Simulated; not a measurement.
# Sb2Te2Pb2, r2SCAN: a self-consistent calculation at fixed positions

Program: an electronic-structure code (development build), plane waves with its own PAW datasets. The cell is a known structure type with other elements put in, at an estimated volume. It was generated, and needn't be a real material.

## Input

Lengths are in Å, energies in eV and positions fractional. Keys for the starting density, mixing and convergence are left out.

```yaml
crystal:
  lattice:
    - [7.309403, 0.0, 0.0]
    - [0.395036, 5.759752, 3.796101]
    - [-1.137602, -0.980754, 3.796101]
  atoms:
    - { symbol: Sb, position: [0.75337, 0.51507, 0.61913] }
    - { symbol: Sb, position: [0.24663, 0.48493, 0.38087] }
    - { symbol: Te, position: [0.09445, 0.25352, 0.92048] }
    - { symbol: Te, position: [0.90555, 0.74648, 0.07952] }
    - { symbol: Pb, position: [0.63647, 0.20036, 0.21804] }
    - { symbol: Pb, position: [0.36353, 0.79964, 0.78196] }
kpoints:
  mp_grid: { grid: [3, 3, 5], shift: [0.0, 0.0, 0.0] }
magnetization:
  spin_polarized: false
scf:
  occupations: { method: gaussian, width: 0.2124 }
  lower_state_search: "off"
hamiltonian:
  pseudopotentials: { kind: paw }
  xc: r2scan
basis:
  ecutwfc: 500
```

## Result

- Free energy: -50828.0120 eV per cell, -8471.3353 eV per atom (its zero depends on the PAW datasets)
- Energy extrapolated to zero smearing: -50827.9711 eV per cell
- Valence electrons: 90
- k-points at the start of the run: 23
- Spin: not polarised

Electrons near each atom are the smooth valence density's integral over a sphere (radii in Å: Sb 1.40, Te 1.40, Pb 1.40). The spheres may overlap, only waves up to 11 Å⁻¹ are summed, and the values aren't ionic charges.

| Atom | Electrons |
|---|---|
| Sb 1 | 13.15 |
| Sb 2 | 13.15 |
| Te 3 | 14.17 |
| Te 4 | 14.17 |
| Pb 5 | 11.92 |
| Pb 6 | 11.92 |

Long-wave Fourier components of the smooth valence density, as its integral over the cell times exp(-iG·r), in electrons:

| h k l | d, Å | Re | Im |
|---|---|---|---|
| 1 0 0 | 6.939 | 8.21 | 0.00 |
| 0 1 0 | 6.526 | -19.3 | 0.00 |
| 1 1 0 | 5.161 | -6.40 | 0.00 |
| 1 -1 0 | 4.430 | -3.81 | 0.00 |
| 1 0 -1 | 3.796 | 8.31 | 0.00 |
| 0 1 1 | 3.796 | 8.29 | 0.00 |
| 0 0 1 | 3.709 | 7.80 | 0.00 |
| 1 -1 -1 | 3.706 | 7.78 | 0.00 |
| 2 0 0 | 3.469 | -14.2 | 0.00 |
| 2 1 0 | 3.276 | -16.1 | 0.00 |
| 0 2 0 | 3.263 | -14.6 | 0.00 |
| 1 2 0 | 3.142 | 3.21 | 0.00 |
| 1 1 1 | 3.050 | 25.7 | 0.00 |
| 2 0 -1 | 3.048 | 25.7 | 0.00 |

This state isn't known to be the ground state.
